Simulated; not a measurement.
# YbPd3B, PBE +U with spin-orbit coupling: a self-consistent calculation at fixed positions

Program: an electronic-structure code (development build), plane waves with its own PAW datasets. The cell is a known structure type with other elements put in, at an estimated volume. It was generated, and needn't be a real material.

## Input

Lengths are in Å, energies in eV and positions fractional. Keys for the starting density, mixing and convergence are left out.

```yaml
crystal:
  lattice:
    - [4.097517, 0.0, 0.0]
    - [0.0, 4.097517, 0.0]
    - [0.0, 0.0, 4.097517]
  atoms:
    - { symbol: Yb, position: [0.0, 0.0, 0.0] }
    - { symbol: Pd, position: [0.0, 0.5, 0.5] }
    - { symbol: Pd, position: [0.5, 0.0, 0.5] }
    - { symbol: Pd, position: [0.5, 0.5, 0.0] }
    - { symbol: B, position: [0.5, 0.5, 0.5] }
kpoints:
  mp_grid: { grid: [5, 5, 5], shift: [0.5, 0.5, 0.5] }
magnetization:
  noncollinear: true
  spin_orbit: true
scf:
  occupations: { method: fermi_dirac, width: 0.0486 }
hamiltonian:
  pseudopotentials: { kind: paw_fr }
  xc: pbe
  hubbard:
    projectors: all-electron-ortho-atomic
    sites: [{ species: Yb, l: f, u_eff: 2.16 }]
basis:
  ecutwfc: 420
```

## Result

- Free energy: -34893.3675 eV per cell, -6978.6735 eV per atom (its zero depends on the PAW datasets)
- Energy extrapolated to zero smearing: -34893.3401 eV per cell
- Valence electrons: 81
- k-points at the start of the run: 10
- Spin: spinor wavefunctions, with every site's spin moment under 0.01 μB

Electrons near each atom are the smooth valence density's integral over a sphere (radii in Å: Yb 1.40, Pd 1.40, B 1.15). The spheres may overlap, only waves up to 11 Å⁻¹ are summed, and the values aren't ionic charges.

| Atom | Electrons |
|---|---|
| Yb 1 | 22.29 |
| Pd 2 | 17.72 |
| Pd 3 | 17.72 |
| Pd 4 | 17.72 |
| B 5 | 3.57 |

Eigenvalues of the Hubbard occupation matrices (spin and orbital together):

- Yb 1 4f: 0.95 0.95 0.95 0.95 0.98 0.98 0.98 0.98 1.00 1.00 1.00 1.00 1.00 1.00

Long-wave Fourier components of the smooth valence density, as its integral over the cell times exp(-iG·r), in electrons:

| h k l | d, Å | Re | Im |
|---|---|---|---|
| 0 0 1 | 4.098 | 3.12 | 0.00 |
| 0 1 0 | 4.098 | 3.12 | 0.00 |
| 1 0 0 | 4.098 | 3.12 | 0.00 |
| 0 1 1 | 2.897 | 6.08 | 0.00 |
| 0 1 -1 | 2.897 | 6.08 | 0.00 |
| 1 0 1 | 2.897 | 6.08 | 0.00 |
| 1 0 -1 | 2.897 | 6.08 | 0.00 |
| 1 1 0 | 2.897 | 6.08 | 0.00 |
| 1 -1 0 | 2.897 | 6.08 | 0.00 |
| 1 1 1 | 2.366 | 40.7 | 0.00 |
| 1 1 -1 | 2.366 | 40.7 | 0.00 |
| 1 -1 1 | 2.366 | 40.7 | 0.00 |
| 1 -1 -1 | 2.366 | 40.7 | 0.00 |
| 0 0 2 | 2.049 | 35.7 | 0.00 |

A later search on this cell and these settings reached a state 7.8 meV per atom lower, so the state above isn't the ground state.
